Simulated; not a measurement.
# Tm2As4Cu2Sb, PBE: a self-consistent calculation at fixed positions

Program: an electronic-structure code (development build), plane waves with its own PAW datasets. The cell is a crystal's, with a point defect. It was generated, and needn't be a real material.

## Input

Lengths are in Å, energies in eV and positions fractional. Keys for the starting density, mixing and convergence are left out.

```yaml
crystal:
  lattice:
    - [4.087044, 0.016651, -0.020525]
    - [0.016651, 4.033385, 0.012501]
    - [-0.052075, 0.031717, 10.166166]
  atoms:
    - { symbol: Tm, position: [0.236893, 0.257403, 0.235611] }
    - { symbol: Tm, position: [0.745364, 0.750475, 0.771421] }
    - { symbol: As, position: [0.757283, 0.249132, 0.002999] }
    - { symbol: As, position: [0.265082, 0.751118, 0.001486] }
    - { symbol: As, position: [0.784525, 0.753129, 0.335206] }
    - { symbol: As, position: [0.265193, 0.249694, 0.665785] }
    - { symbol: Cu, position: [0.759463, 0.254607, 0.504138] }
    - { symbol: Cu, position: [0.232364, 0.760083, 0.502661] }
    - { symbol: Sb, position: [0.838808, 0.67597, 0.107641] }
kpoints:
  mp_grid: { grid: [5, 5, 2], shift: [0.5, 0.0, 0.5] }
magnetization:
  spin_polarized: false
scf:
  occupations: { method: fermi_dirac }
  lower_state_search: "off"
hamiltonian:
  pseudopotentials: { kind: paw }
  xc: pbe
basis:
  ecutwfc: 420
```

## Result

- Free energy: -64976.9550 eV per cell, -7219.6617 eV per atom (its zero depends on the PAW datasets)
- Energy extrapolated to zero smearing: -64976.6219 eV per cell
- Valence electrons: 159
- k-points at the start of the run: 25
- Spin: not polarised

Electrons near each atom are the smooth valence density's integral over a sphere (radii in Å: Tm 1.40, As 1.40, Cu 1.40, Sb 1.40). The spheres may overlap, only waves up to 11 Å⁻¹ are summed, and the values aren't ionic charges.

| Atom | Electrons |
|---|---|
| Tm 1 | 21.09 |
| Tm 2 | 20.84 |
| As 3 | 14.83 |
| As 4 | 14.78 |
| As 5 | 14.39 |
| As 6 | 14.14 |
| Cu 7 | 18.36 |
| Cu 8 | 18.38 |
| Sb 9 | 14.50 |

Long-wave Fourier components of the smooth valence density, as its integral over the cell times exp(-iG·r), in electrons:

| h k l | d, Å | Re | Im |
|---|---|---|---|
| 0 0 1 | 10.166 | -6.86 | -8.52 |
| 0 0 2 | 5.083 | 11.8 | -12.3 |
| 1 0 0 | 4.087 | 10.4 | 9.09 |
| 0 1 0 | 4.033 | -4.73 | 9.57 |
| 1 0 -1 | 3.805 | 10.5 | 16.2 |
| 1 0 1 | 3.779 | -9.67 | -0.81 |
| 0 1 1 | 3.757 | -13.7 | 11.6 |
| 0 1 -1 | 3.741 | 5.21 | 4.32 |
| 0 0 3 | 3.389 | -2.57 | -7.12 |
| 1 0 -2 | 3.201 | 18.8 | 4.75 |
| 1 0 2 | 3.169 | -15.5 | -0.15 |
| 0 1 2 | 3.169 | -17.6 | 6.58 |
| 0 1 -2 | 3.150 | 18.2 | -2.14 |
| 1 1 0 | 2.883 | -10.6 | 1.07 |

This state isn't known to be the ground state.
